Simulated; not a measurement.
# Ge8Zr4, PBE: a self-consistent calculation at fixed positions

Program: an electronic-structure code (development build), plane waves with its own PAW datasets. The cell is a slab in vacuum. It was generated, and needn't be a real material.

## Input

Lengths are in Å, energies in eV and positions fractional. Keys for the starting density, mixing and convergence are left out.

```yaml
crystal:
  lattice:
    - [3.726005, 0.0, 0.0]
    - [-0.06024, -3.751332, 0.0]
    - [0.0, 0.0, 29.48102174]
  atoms:
    - { symbol: Ge, position: [0.790014, 0.178985, 0.28832108] }
    - { symbol: Ge, position: [0.816934, 0.661338, 0.53716893] }
    - { symbol: Ge, position: [0.283643, 0.708048, 0.29024293] }
    - { symbol: Ge, position: [0.255858, 0.202753, 0.53139543] }
    - { symbol: Zr, position: [0.795912, 0.630926, 0.3590756] }
    - { symbol: Zr, position: [0.783792, 0.123514, 0.60618577] }
    - { symbol: Zr, position: [0.269857, 0.730658, 0.47261181] }
    - { symbol: Zr, position: [0.297172, 0.149819, 0.71167892] }
    - { symbol: Ge, position: [0.788174, 0.094609, 0.43363414] }
    - { symbol: Ge, position: [0.855725, 0.581116, 0.68320993] }
    - { symbol: Ge, position: [0.250055, 0.188807, 0.38869802] }
    - { symbol: Ge, position: [0.264708, 0.618234, 0.63505008] }
kpoints:
  mp_grid: { grid: [5, 5, 1], shift: [0.5, 0.5, 0.0] }
magnetization:
  spin_polarized: false
scf:
  occupations: { method: fermi_dirac }
  lower_state_search: "off"
hamiltonian:
  pseudopotentials: { kind: paw }
  xc: pbe
efield:
  axis: 3
  dipole_correction: true
basis:
  ecutwfc: 420
```

## Result

- Free energy: -51094.5530 eV per cell, -4257.8794 eV per atom (its zero depends on the PAW datasets)
- Energy extrapolated to zero smearing: -51094.4408 eV per cell
- Valence electrons: 160
- k-points at the start of the run: 13
- Spin: not polarised

Electrons near each atom are the smooth valence density's integral over a sphere (radii in Å: Ge 1.40, Zr 1.40). The spheres may overlap, only waves up to 11 Å⁻¹ are summed, and the values aren't ionic charges.

| Atom | Electrons |
|---|---|
| Ge 1 | 13.02 |
| Ge 2 | 13.39 |
| Ge 3 | 13.01 |
| Ge 4 | 13.40 |
| Zr 5 | 10.28 |
| Zr 6 | 10.18 |
| Zr 7 | 10.49 |
| Zr 8 | 10.06 |
| Ge 9 | 13.54 |
| Ge 10 | 13.68 |
| Ge 11 | 13.45 |
| Ge 12 | 13.62 |

Long-wave Fourier components of the smooth valence density, as its integral over the cell times exp(-iG·r), in electrons:

| h k l | d, Å | Re | Im |
|---|---|---|---|
| 0 0 1 | 29.481 | -104 | -4.84 |
| 0 0 2 | 14.741 | 2.51 | -0.01 |
| 0 0 3 | 9.827 | 35.2 | 6.19 |
| 0 0 4 | 7.370 | -1.23 | -1.43 |
| 0 0 5 | 5.896 | -25.8 | -6.73 |
| 0 0 6 | 4.913 | 5.96 | -0.16 |
| 0 0 7 | 4.212 | 18.9 | 20.8 |
| 0 1 0 | 3.751 | -1.51 | -2.18 |
| 1 0 0 | 3.725 | 13.4 | -3.57 |
| 0 1 1 | 3.721 | -5.62 | -10.0 |
| 0 1 -1 | 3.721 | 3.08 | 13.9 |
| 1 0 1 | 3.696 | -5.75 | 4.57 |
| 1 0 -1 | 3.696 | -13.3 | -0.06 |
| 0 0 8 | 3.685 | -6.92 | -31.6 |

This state isn't known to be the ground state.
